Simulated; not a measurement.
# Sr2Co2F8, a composed functional: a self-consistent calculation at fixed positions

Program: an electronic-structure code (development build), plane waves with its own PAW datasets. The cell is a known structure type with other elements put in, at an estimated volume. It was generated, and needn't be a real material.

## Input

Lengths are in Å, energies in eV and positions fractional. Keys for the starting density, mixing and convergence are left out.

```yaml
crystal:
  lattice:
    - [5.930374, 0.0, 0.0]
    - [0.0, 5.076398, 0.0]
    - [-2.469429, 0.0, 5.516097]
  atoms:
    - { symbol: Sr, position: [0.5, 0.5, 0.0] }
    - { symbol: Sr, position: [0.5, 0.0, 0.5] }
    - { symbol: Co, position: [0.0, 0.0, 0.0] }
    - { symbol: Co, position: [0.0, 0.5, 0.5] }
    - { symbol: F, position: [0.8532, 0.7948, 0.6684] }
    - { symbol: F, position: [0.1468, 0.2948, 0.8316] }
    - { symbol: F, position: [0.1468, 0.2052, 0.3316] }
    - { symbol: F, position: [0.8532, 0.7052, 0.1684] }
    - { symbol: F, position: [0.3246, 0.6853, 0.6213] }
    - { symbol: F, position: [0.6754, 0.1853, 0.8787] }
    - { symbol: F, position: [0.6754, 0.3147, 0.3787] }
    - { symbol: F, position: [0.3246, 0.8147, 0.1213] }
kpoints:
  mp_grid: { grid: [4, 4, 3], shift: [0.0, 0.5, 0.5] }
magnetization:
  spin_polarized: false
scf:
  occupations: { method: gaussian, width: 0.0475 }
  lower_state_search: "off"
hamiltonian:
  pseudopotentials: { kind: paw }
  xc: { exchange: r2scan, correlation: pbesol }
total_charge: 1
basis:
  ecutwfc: 500
```

## Result

- Free energy: -23901.1215 eV per cell, -1991.7601 eV per atom (its zero depends on the PAW datasets)
- Energy extrapolated to zero smearing: -23901.1159 eV per cell
- Valence electrons: 109
- k-points at the start of the run: 14
- Spin: not polarised

Electrons near each atom are the smooth valence density's integral over a sphere (radii in Å: Sr 1.40, Co 1.39, F 0.96). The spheres may overlap, only waves up to 11 Å⁻¹ are summed, and the values aren't ionic charges.

| Atom | Electrons |
|---|---|
| Sr 1 | 8.40 |
| Sr 2 | 8.40 |
| Co 3 | 16.11 |
| Co 4 | 16.11 |
| F 5 | 6.72 |
| F 6 | 6.72 |
| F 7 | 6.72 |
| F 8 | 6.72 |
| F 9 | 6.78 |
| F 10 | 6.78 |
| F 11 | 6.78 |
| F 12 | 6.78 |

Long-wave Fourier components of the smooth valence density, as its integral over the cell times exp(-iG·r), in electrons:

| h k l | d, Å | Re | Im |
|---|---|---|---|
| 1 0 0 | 5.413 | 19.0 | 0.00 |
| 0 1 1 | 3.735 | 18.8 | 0.00 |
| 0 1 -1 | 3.735 | 18.8 | 0.00 |
| 1 1 0 | 3.703 | 1.45 | 0.00 |
| 1 -1 0 | 3.703 | -1.45 | 0.00 |
| 1 1 -1 | 3.571 | 43.1 | 0.00 |
| 1 -1 -1 | 3.571 | 43.1 | 0.00 |
| 1 0 -2 | 3.003 | 12.4 | 0.00 |
| 0 0 2 | 2.758 | 22.3 | 0.00 |
| 1 1 1 | 2.740 | 18.4 | 0.00 |
| 1 -1 1 | 2.740 | 18.4 | 0.00 |
| 2 0 0 | 2.706 | 13.7 | 0.00 |
| 1 1 -2 | 2.585 | 7.19 | 0.00 |
| 1 -1 -2 | 2.585 | -7.19 | 0.00 |

This state isn't known to be the ground state.
